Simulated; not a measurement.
# CBrH3, a composed functional: a self-consistent calculation at fixed positions

Program: an electronic-structure code (development build), plane waves with its own PAW datasets. The system is an isolated atom, molecule or cluster in a periodic box.

## Input

Lengths are in Å, energies in eV and positions fractional. Keys for the starting density, mixing and convergence are left out.

```yaml
crystal:
  lattice:
    - [10.440968, 0.0, 0.0]
    - [0.0, 9.866327, 0.0]
    - [0.0, 0.0, 10.564883]
  atoms:
    - { symbol: C, position: [0.497206594, 0.477320817, 0.464627873] }
    - { symbol: Br, position: [0.601443987, 0.459555827, 0.606118649] }
    - { symbol: H, position: [0.398556013, 0.443063997, 0.477655272] }
    - { symbol: H, position: [0.480981943, 0.578231047, 0.431369354] }
    - { symbol: H, position: [0.523179711, 0.421768953, 0.393881351] }
kpoints:
  mp_grid: { grid: [1, 1, 1], shift: [0, 0, 0] }
magnetization:
  spin_polarized: false
scf:
  occupations: { method: gaussian, width: 0.0107 }
hamiltonian:
  pseudopotentials: { kind: paw }
  xc: { exchange: pbe, correlation: pbe, exx: { coeff: 0.369 } }
basis:
  ecutwfc: 420
```

## Result

- Free energy: -3085.0135 eV per cell, -617.0027 eV per atom (its zero depends on the PAW datasets)
- Valence electrons: 14
- k-points at the start of the run: 1
- Spin: not polarised

Electrons near each atom are the smooth valence density's integral over a sphere (radii in Å: C 1.06, Br 1.40, H 0.66). The spheres may overlap, only waves up to 11 Å⁻¹ are summed, and the values aren't ionic charges.

| Atom | Electrons |
|---|---|
| C 1 | 4.66 |
| Br 2 | 6.28 |
| H 3 | 0.88 |
| H 4 | 0.90 |
| H 5 | 1.06 |

Long-wave Fourier components of the smooth valence density, as its integral over the cell times exp(-iG·r), in electrons:

| h k l | d, Å | Re | Im |
|---|---|---|---|
| 0 0 1 | 10.565 | -11.4 | 2.19 |
| 1 0 0 | 10.441 | -11.7 | 3.35 |
| 0 1 0 | 9.866 | -12.6 | -2.50 |
| 1 0 1 | 7.426 | 7.37 | -3.59 |
| 1 0 -1 | 7.426 | 11.9 | -1.06 |
| 0 1 1 | 7.211 | 11.0 | 0.06 |
| 0 1 -1 | 7.211 | 9.60 | 3.87 |
| 1 1 0 | 7.171 | 11.4 | -0.95 |
| 1 -1 0 | 7.171 | 9.73 | -4.93 |
| 1 1 1 | 5.933 | -7.75 | 2.04 |
| 1 1 -1 | 5.933 | -10.8 | -1.10 |
| 1 -1 1 | 5.933 | -5.63 | 4.22 |
| 1 -1 -1 | 5.933 | -10.6 | 3.01 |
| 0 0 2 | 5.282 | 5.85 | -2.06 |

This state isn't known to be the ground state.
